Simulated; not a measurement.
# Ga4S8Cu4Si, a composed functional: a self-consistent calculation at fixed positions

Program: an electronic-structure code (development build), plane waves with its own PAW datasets. The cell is a crystal's, with a point defect. It was generated, and needn't be a real material.

## Input

Lengths are in Å, energies in eV and positions fractional. Keys for the starting density, mixing and convergence are left out.

```yaml
crystal:
  lattice:
    - [6.3795, 0.019599, -0.025417]
    - [0.02157, 6.974495, -0.012391]
    - [-1.018152, -0.014707, 6.540222]
  atoms:
    - { symbol: Ga, position: [0.800442, 0.056317, 0.186797] }
    - { symbol: Ga, position: [0.196349, 0.543043, 0.306356] }
    - { symbol: Ga, position: [0.183874, 0.947748, 0.782519] }
    - { symbol: Ga, position: [0.804991, 0.448613, 0.707429] }
    - { symbol: S, position: [0.395284, 0.615965, 0.719524] }
    - { symbol: S, position: [0.575487, 0.125236, 0.776925] }
    - { symbol: S, position: [0.595711, 0.366823, 0.27005] }
    - { symbol: S, position: [0.399212, 0.892413, 0.214492] }
    - { symbol: Cu, position: [0.404806, 0.155607, 0.449853] }
    - { symbol: Cu, position: [0.592284, 0.65867, 0.075449] }
    - { symbol: Cu, position: [0.577763, 0.853517, 0.566256] }
    - { symbol: Cu, position: [0.407056, 0.346306, 0.941401] }
    - { symbol: S, position: [0.08447, 0.217371, 0.498009] }
    - { symbol: S, position: [0.921418, 0.736716, 0.999808] }
    - { symbol: S, position: [0.925066, 0.778622, 0.506993] }
    - { symbol: S, position: [0.069304, 0.278829, 0.007367] }
    - { symbol: Si, position: [0.885882, 0.436725, 0.197653] }
kpoints:
  mp_grid: { grid: [3, 3, 3], shift: [0.0, 0.0, 0.0] }
magnetization:
  spin_polarized: false
scf:
  occupations: { method: methfessel_paxton, width: 0.0224 }
  lower_state_search: "off"
hamiltonian:
  pseudopotentials: { kind: paw }
  xc: { exchange: { slater: 0.12, rpbe: 0.88 }, correlation: pbe }
basis:
  ecutwfc: 420
```

## Result

- Free energy: -49395.6237 eV per cell, -2905.6249 eV per atom (its zero depends on the PAW datasets)
- Energy extrapolated to zero smearing: -49395.6235 eV per cell
- Valence electrons: 180
- k-points at the start of the run: 14
- Spin: not polarised

Electrons near each atom are the smooth valence density's integral over a sphere (radii in Å: Ga 1.40, S 1.32, Cu 1.40, Si 1.40). The spheres may overlap, only waves up to 11 Å⁻¹ are summed, and the values aren't ionic charges.

| Atom | Electrons |
|---|---|
| Ga 1 | 11.73 |
| Ga 2 | 12.01 |
| Ga 3 | 11.69 |
| Ga 4 | 11.64 |
| S 5 | 5.30 |
| S 6 | 5.39 |
| S 7 | 5.63 |
| S 8 | 5.30 |
| Cu 9 | 18.89 |
| Cu 10 | 18.77 |
| Cu 11 | 18.64 |
| Cu 12 | 18.80 |
| S 13 | 5.35 |
| S 14 | 5.28 |
| S 15 | 5.22 |
| S 16 | 5.46 |
| Si 17 | 4.13 |

Long-wave Fourier components of the smooth valence density, as its integral over the cell times exp(-iG·r), in electrons:

| h k l | d, Å | Re | Im |
|---|---|---|---|
| 0 1 0 | 6.974 | -1.22 | -2.96 |
| 0 0 1 | 6.536 | 0.26 | -1.90 |
| 1 0 0 | 6.300 | -40.2 | -0.35 |
| 1 0 -1 | 4.942 | -1.51 | 6.24 |
| 0 1 -1 | 4.777 | -23.5 | -4.40 |
| 0 1 1 | 4.761 | -24.9 | 3.44 |
| 1 1 0 | 4.688 | -20.0 | -1.55 |
| 1 -1 0 | 4.662 | 15.0 | -1.04 |
| 1 0 1 | 4.216 | 4.04 | 4.02 |
| 1 1 -1 | 4.046 | 10.6 | 0.16 |
| 1 -1 -1 | 4.019 | 5.91 | 1.63 |
| 1 1 1 | 3.610 | 45.1 | 2.12 |
| 1 -1 1 | 3.606 | 49.9 | 1.79 |
| 0 2 0 | 3.487 | -1.08 | 2.76 |

This state isn't known to be the ground state.
